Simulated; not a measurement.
# Sr2Zn4, r2SCAN: a self-consistent calculation at fixed positions

Program: an electronic-structure code (development build), plane waves with its own PAW datasets. The cell matches entry 2310343 of the Crystallography Open Database, at 1.048 times its volume per atom.

## Input

Lengths are in Å, energies in eV and positions fractional. Keys for the starting density, mixing and convergence are left out.

```yaml
crystal:
  lattice:
    - [-2.427509, 3.959495, 3.972194]
    - [4.855017, 0.0, 0.0]
    - [2.427509, 3.959495, -3.972194]
  atoms:
    - { symbol: Sr, position: [0.302, 0.052, 0.198] }
    - { symbol: Sr, position: [0.698, 0.948, 0.802] }
    - { symbol: Zn, position: [0.274, 0.335, 0.604] }
    - { symbol: Zn, position: [0.896, 0.335, 0.226] }
    - { symbol: Zn, position: [0.726, 0.665, 0.396] }
    - { symbol: Zn, position: [0.104, 0.665, 0.774] }
kpoints:
  mp_grid: { grid: [3, 4, 3], shift: [0.0, 0.0, 0.0] }
magnetization:
  spin_polarized: false
scf:
  occupations: { method: tetrahedron }
  lower_state_search: "off"
hamiltonian:
  pseudopotentials: { kind: paw }
  xc: r2scan
basis:
  ecutwfc: 500
```

## Result

- Free energy: -20414.3306 eV per cell, -3402.3884 eV per atom (its zero depends on the PAW datasets)
- Valence electrons: 68
- k-points at the start of the run: 14
- Spin: not polarised

Electrons near each atom are the smooth valence density's integral over a sphere (radii in Å: Sr 1.40, Zn 1.40). The spheres may overlap, only waves up to 11 Å⁻¹ are summed, and the values aren't ionic charges.

| Atom | Electrons |
|---|---|
| Sr 1 | 7.99 |
| Sr 2 | 7.99 |
| Zn 3 | 11.12 |
| Zn 4 | 11.12 |
| Zn 5 | 11.12 |
| Zn 6 | 11.12 |

Long-wave Fourier components of the smooth valence density, as its integral over the cell times exp(-iG·r), in electrons:

| h k l | d, Å | Re | Im |
|---|---|---|---|
| 0 0 1 | 5.609 | -8.97 | 0.00 |
| 1 0 0 | 5.609 | 8.97 | 0.00 |
| 0 1 0 | 4.143 | -8.18 | 0.00 |
| 1 -1 -1 | 4.143 | -8.18 | 0.00 |
| 1 0 -1 | 3.972 | -8.99 | 0.00 |
| 1 0 1 | 3.959 | 15.8 | 0.00 |
| 0 1 -1 | 2.866 | 16.0 | 0.00 |
| 1 1 0 | 2.866 | -16.0 | 0.00 |
| 1 -1 -2 | 2.866 | 16.0 | 0.00 |
| 2 -1 -1 | 2.866 | -16.0 | 0.00 |
| 0 1 2 | 2.862 | -20.3 | 0.00 |
| 1 1 1 | 2.862 | -20.3 | 0.00 |
| 1 -1 1 | 2.862 | -20.3 | 0.00 |
| 2 -1 0 | 2.862 | -20.3 | 0.00 |

This state isn't known to be the ground state.
